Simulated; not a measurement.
# Zn2Sb2Sr, HSE06: a self-consistent calculation at fixed positions

Program: an electronic-structure code (development build), plane waves with its own PAW datasets. The cell is a crystal's, with a point defect. It was generated, and needn't be a real material.

## Input

Lengths are in Å, energies in eV and positions fractional. Keys for the starting density, mixing and convergence are left out.

```yaml
crystal:
  lattice:
    - [2.211641, 3.844367, 0.032962]
    - [-2.28377, 3.886011, 0.027494]
    - [0.009376, 0.059849, 7.697542]
  atoms:
    - { symbol: Zn, position: [0.319561, 0.347783, 0.620656] }
    - { symbol: Sb, position: [0.68479, 0.635852, 0.369344] }
    - { symbol: Sr, position: [0.974592, 0.042311, 0.989891] }
    - { symbol: Sb, position: [0.338567, 0.338462, 0.290234] }
    - { symbol: Zn, position: [0.689513, 0.639347, 0.746264] }
kpoints:
  mp_grid: { grid: [3, 3, 1], shift: [0, 0, 0] }
magnetization:
  spin_polarized: false
scf:
  occupations: { method: fermi_dirac }
hamiltonian:
  pseudopotentials: { kind: paw }
  xc: hse06
basis:
  ecutwfc: 420
```

## Result

The hybrid ran on the mesh above. Its free energy and density were then corrected to a 5×5×3 mesh, by adding the change that a PBE run showed between the two meshes.

- Free energy: -23161.2559 eV per cell, -4632.2512 eV per atom (its zero depends on the PAW datasets)
- Valence electrons: 64
- k-points at the start of the run: 5
- Spin: not polarised

Electrons near each atom are the smooth valence density's integral over a sphere (radii in Å: Zn 1.40, Sb 1.40, Sr 1.40). The spheres may overlap, only waves up to 11 Å⁻¹ are summed, and the values aren't ionic charges.

| Atom | Electrons |
|---|---|
| Zn 1 | 11.16 |
| Sb 2 | 13.34 |
| Sr 3 | 8.00 |
| Sb 4 | 13.47 |
| Zn 5 | 11.16 |

Long-wave Fourier components of the smooth valence density, as its integral over the cell times exp(-iG·r), in electrons:

| h k l | d, Å | Re | Im |
|---|---|---|---|
| 0 0 1 | 7.697 | -12.5 | -3.58 |
| 0 1 0 | 3.917 | -18.6 | -3.09 |
| 1 1 0 | 3.864 | -12.7 | -0.80 |
| 1 0 0 | 3.854 | -11.6 | 1.88 |
| 0 0 2 | 3.848 | -13.2 | 6.54 |
| 0 1 1 | 3.499 | 10.3 | 1.58 |
| 0 1 -1 | 3.483 | 19.3 | 0.13 |
| 1 1 1 | 3.475 | 17.4 | -1.92 |
| 1 0 1 | 3.460 | 7.69 | 4.86 |
| 1 0 -1 | 3.433 | 16.3 | 0.25 |
| 1 1 -1 | 3.432 | 7.84 | -2.50 |
| 0 1 2 | 2.753 | 4.06 | -4.06 |
| 1 1 2 | 2.748 | 21.6 | 0.38 |
| 0 1 -2 | 2.738 | 21.9 | 0.25 |

This state isn't known to be the ground state.
